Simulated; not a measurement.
# Bi4La2Au2, r2SCAN: a self-consistent calculation at fixed positions

Program: an electronic-structure code (development build), plane waves with its own PAW datasets. The cell is strained, with displaced atoms. It was generated, and needn't be a real material.

## Input

Lengths are in Å, energies in eV and positions fractional. Keys for the starting density, mixing and convergence are left out.

```yaml
crystal:
  lattice:
    - [4.787068, 0.162256, 0.034953]
    - [0.162256, 4.728002, -0.068575]
    - [0.075123, -0.147384, 10.262233]
  atoms:
    - { symbol: Bi, position: [0.201404, 0.310261, 0.808359] }
    - { symbol: Bi, position: [0.677646, 0.670543, 0.182473] }
    - { symbol: La, position: [0.763577, 0.735901, 0.744624] }
    - { symbol: La, position: [0.220147, 0.386425, 0.237959] }
    - { symbol: Bi, position: [0.786819, 0.259144, 0.500603] }
    - { symbol: Bi, position: [0.356022, 0.733109, 0.488685] }
    - { symbol: Au, position: [0.72825, 0.263679, 0.00533] }
    - { symbol: Au, position: [0.259857, 0.777543, 0.007953] }
kpoints:
  mp_grid: { grid: [4, 4, 2], shift: [0.5, 0.5, 0.0] }
magnetization:
  spin_polarized: false
scf:
  occupations: { method: fermi_dirac }
  lower_state_search: "off"
hamiltonian:
  pseudopotentials: { kind: paw }
  xc: r2scan
basis:
  ecutwfc: 500
```

## Result

- Free energy: -88503.0147 eV per cell, -11062.8768 eV per atom (its zero depends on the PAW datasets)
- Energy extrapolated to zero smearing: -88502.9674 eV per cell
- Valence electrons: 120
- k-points at the start of the run: 16
- Spin: not polarised

Electrons near each atom are the smooth valence density's integral over a sphere (radii in Å: Bi 1.40, La 1.40, Au 1.40). The spheres may overlap, only waves up to 11 Å⁻¹ are summed, and the values aren't ionic charges.

| Atom | Electrons |
|---|---|
| Bi 1 | 12.93 |
| Bi 2 | 13.17 |
| La 3 | 8.20 |
| La 4 | 8.38 |
| Bi 5 | 12.90 |
| Bi 6 | 12.93 |
| Au 7 | 17.86 |
| Au 8 | 17.83 |

Long-wave Fourier components of the smooth valence density, as its integral over the cell times exp(-iG·r), in electrons:

| h k l | d, Å | Re | Im |
|---|---|---|---|
| 0 0 1 | 10.258 | 19.5 | -2.14 |
| 0 0 2 | 5.129 | 24.0 | -3.71 |
| 1 0 0 | 4.778 | -7.14 | 1.43 |
| 0 1 0 | 4.718 | -16.1 | 1.55 |
| 1 0 1 | 4.358 | 5.37 | 4.71 |
| 0 1 -1 | 4.336 | -9.34 | -5.64 |
| 1 0 -1 | 4.305 | -4.36 | -9.76 |
| 0 1 1 | 4.239 | 7.62 | 4.86 |
| 0 1 -2 | 3.525 | -1.31 | -2.42 |
| 1 0 2 | 3.525 | 5.47 | 6.89 |
| 1 1 0 | 3.478 | 19.4 | -13.6 |
| 1 0 -2 | 3.468 | -19.0 | -1.46 |
| 0 1 2 | 3.422 | 19.6 | 0.29 |
| 0 0 3 | 3.419 | -9.13 | -6.61 |

This state isn't known to be the ground state.
